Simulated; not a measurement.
# Cu2Bi4S8K2, r2SCAN: a self-consistent calculation at fixed positions

Program: an electronic-structure code (development build), plane waves with its own PAW datasets. The cell is a slab in vacuum. It was generated, and needn't be a real material.

## Input

Lengths are in Å, energies in eV and positions fractional. Keys for the starting density, mixing and convergence are left out.

```yaml
crystal:
  lattice:
    - [3.887148, 0.0, 0.0]
    - [1.940737, 6.645326, 0.0]
    - [0.0, 0.0, 22.679234]
  atoms:
    - { symbol: Cu, position: [0.124795, 0.691237, 0.265408] }
    - { symbol: Cu, position: [0.800353, 0.29307, 0.56108] }
    - { symbol: Bi, position: [0.39645, 0.214663, 0.445261] }
    - { symbol: Bi, position: [0.573649, 0.790816, 0.148065] }
    - { symbol: S, position: [0.265368, 0.502227, 0.172896] }
    - { symbol: S, position: [0.762688, 0.521502, 0.48082] }
    - { symbol: S, position: [0.277232, 0.465195, 0.342428] }
    - { symbol: S, position: [0.71688, 0.537549, 0.02377] }
    - { symbol: Bi, position: [0.642696, 0.709703, 0.38643] }
    - { symbol: Bi, position: [0.406928, 0.321477, 0.081489] }
    - { symbol: S, position: [0.077515, 0.966041, 0.427048] }
    - { symbol: S, position: [0.04397, 0.000156, 0.121457] }
    - { symbol: K, position: [0.120936, 0.766198, 0.556873] }
    - { symbol: K, position: [0.890129, 0.208228, 0.247292] }
    - { symbol: S, position: [0.426232, 0.134096, 0.564276] }
    - { symbol: S, position: [0.583161, 0.824759, 0.25665] }
kpoints:
  mp_grid: { grid: [5, 3, 1], shift: [0.0, 0.0, 0.0] }
magnetization:
  spin_polarized: false
scf:
  occupations: { method: cold, width: 0.1706 }
  lower_state_search: "off"
hamiltonian:
  pseudopotentials: { kind: paw }
  xc: r2scan
basis:
  ecutwfc: 500
```

## Result

- Free energy: -73243.8249 eV per cell, -4577.7391 eV per atom (its zero depends on the PAW datasets)
- Energy extrapolated to zero smearing: -73243.8249 eV per cell
- Valence electrons: 164
- k-points at the start of the run: 8
- Spin: not polarised

Electrons near each atom are the smooth valence density's integral over a sphere (radii in Å: Cu 1.40, Bi 1.40, S 1.32, K 1.40). The spheres may overlap, only waves up to 11 Å⁻¹ are summed, and the values aren't ionic charges.

| Atom | Electrons |
|---|---|
| Cu 1 | 19.06 |
| Cu 2 | 18.77 |
| Bi 3 | 12.76 |
| Bi 4 | 13.00 |
| S 5 | 5.54 |
| S 6 | 5.46 |
| S 7 | 5.39 |
| S 8 | 5.18 |
| Bi 9 | 12.79 |
| Bi 10 | 12.79 |
| S 11 | 5.53 |
| S 12 | 5.59 |
| K 13 | 7.86 |
| K 14 | 7.85 |
| S 15 | 5.52 |
| S 16 | 5.70 |

Long-wave Fourier components of the smooth valence density, as its integral over the cell times exp(-iG·r), in electrons:

| h k l | d, Å | Re | Im |
|---|---|---|---|
| 0 0 1 | 22.679 | -38.0 | -73.3 |
| 0 0 2 | 11.340 | 16.9 | -22.4 |
| 0 0 3 | 7.560 | -24.0 | 5.29 |
| 0 1 0 | 6.645 | -15.5 | 3.01 |
| 0 1 1 | 6.377 | 24.6 | 17.9 |
| 0 1 -1 | 6.377 | -29.3 | 2.87 |
| 0 1 2 | 5.733 | -17.2 | -37.8 |
| 0 1 -2 | 5.733 | 13.2 | -34.3 |
| 0 0 4 | 5.670 | 2.18 | -20.6 |
| 0 1 3 | 4.991 | -15.9 | 7.57 |
| 0 1 -3 | 4.991 | -4.63 | 12.5 |
| 0 0 5 | 4.536 | 3.40 | 0.74 |
| 0 1 4 | 4.313 | -20.9 | 10.9 |
| 0 1 -4 | 4.313 | 6.51 | -15.0 |

This state isn't known to be the ground state.
